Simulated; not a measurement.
# P2Cs2H4O8, r2SCAN: a self-consistent calculation at fixed positions

Program: an electronic-structure code (development build), plane waves with its own PAW datasets. The cell is a known structure type with other elements put in, at an estimated volume, with no exact symmetry. It was generated, and needn't be a real material.

## Input

Lengths are in Å, energies in eV and positions fractional. Keys for the starting density, mixing and convergence are left out.

```yaml
crystal:
  lattice:
    - [6.23613185, 0.01125489, 4.36065274]
    - [0.00806528, 6.26024293, 0.00440803]
    - [-1.7019366, 0.00118053, 4.49869568]
  atoms:
    - { symbol: P, position: [0.242565, 0.759507, 0.273922] }
    - { symbol: P, position: [0.751831, 0.262284, 0.703551] }
    - { symbol: Cs, position: [0.252261, 0.229844, 0.782344] }
    - { symbol: Cs, position: [0.733735, 0.748921, 0.214472] }
    - { symbol: H, position: [0.418745, 0.751063, 0.771837] }
    - { symbol: H, position: [0.583473, 0.224611, 0.201869] }
    - { symbol: O, position: [0.403079, 0.750651, 0.995227] }
    - { symbol: O, position: [0.594688, 0.246801, 0.02817] }
    - { symbol: O, position: [0.335852, 0.743343, 0.536021] }
    - { symbol: O, position: [0.663147, 0.251894, 0.465291] }
    - { symbol: H, position: [0.99502, 0.490699, 0.477965] }
    - { symbol: H, position: [0.005968, 0.001643, 0.506755] }
    - { symbol: O, position: [0.135622, 0.535844, 0.27296] }
    - { symbol: O, position: [0.872774, 0.057741, 0.698889] }
    - { symbol: O, position: [0.859874, 0.457167, 0.739952] }
    - { symbol: O, position: [0.129839, 0.951646, 0.296295] }
kpoints:
  mp_grid: { grid: [3, 3, 4], shift: [0.5, 0.5, 0.5] }
magnetization:
  spin_polarized: false
scf:
  occupations: { method: fermi_dirac }
  lower_state_search: "off"
hamiltonian:
  pseudopotentials: { kind: paw }
  xc: r2scan
basis:
  ecutwfc: 500
```

## Result

- Free energy: -17509.7510 eV per cell, -1094.3594 eV per atom (its zero depends on the PAW datasets)
- Energy extrapolated to zero smearing: -17509.7510 eV per cell
- Valence electrons: 80
- k-points at the start of the run: 18
- Spin: not polarised

Electrons near each atom are the smooth valence density's integral over a sphere (radii in Å: P 1.39, Cs 1.40, H 0.66, O 0.95). The spheres may overlap, only waves up to 11 Å⁻¹ are summed, and the values aren't ionic charges.

| Atom | Electrons |
|---|---|
| P 1 | 9.27 |
| P 2 | 9.36 |
| Cs 3 | 6.71 |
| Cs 4 | 6.71 |
| H 5 | 0.87 |
| H 6 | 1.50 |
| O 7 | 6.01 |
| O 8 | 6.10 |
| O 9 | 5.87 |
| O 10 | 5.98 |
| H 11 | 0.59 |
| H 12 | 0.73 |
| O 13 | 5.84 |
| O 14 | 5.94 |
| O 15 | 5.94 |
| O 16 | 6.04 |

Long-wave Fourier components of the smooth valence density, as its integral over the cell times exp(-iG·r), in electrons:

| h k l | d, Å | Re | Im |
|---|---|---|---|
| 1 0 0 | 7.376 | -0.47 | -0.05 |
| 0 1 0 | 6.260 | 0.38 | -0.60 |
| 1 1 0 | 4.780 | 15.8 | -1.78 |
| 1 -1 0 | 4.766 | -15.4 | -0.39 |
| 0 0 1 | 4.662 | -4.22 | -0.84 |
| 1 0 1 | 4.468 | -15.3 | 0.86 |
| 0 1 -1 | 3.740 | -15.2 | 0.25 |
| 0 1 1 | 3.739 | 12.6 | 0.58 |
| 2 0 0 | 3.688 | -14.1 | -0.88 |
| 1 1 1 | 3.639 | -0.20 | -0.21 |
| 1 -1 1 | 3.634 | -0.31 | -0.18 |
| 1 0 -1 | 3.565 | 0.12 | -0.85 |
| 2 0 1 | 3.316 | -16.7 | -0.37 |
| 2 1 0 | 3.182 | -10.8 | -0.43 |

This state isn't known to be the ground state.
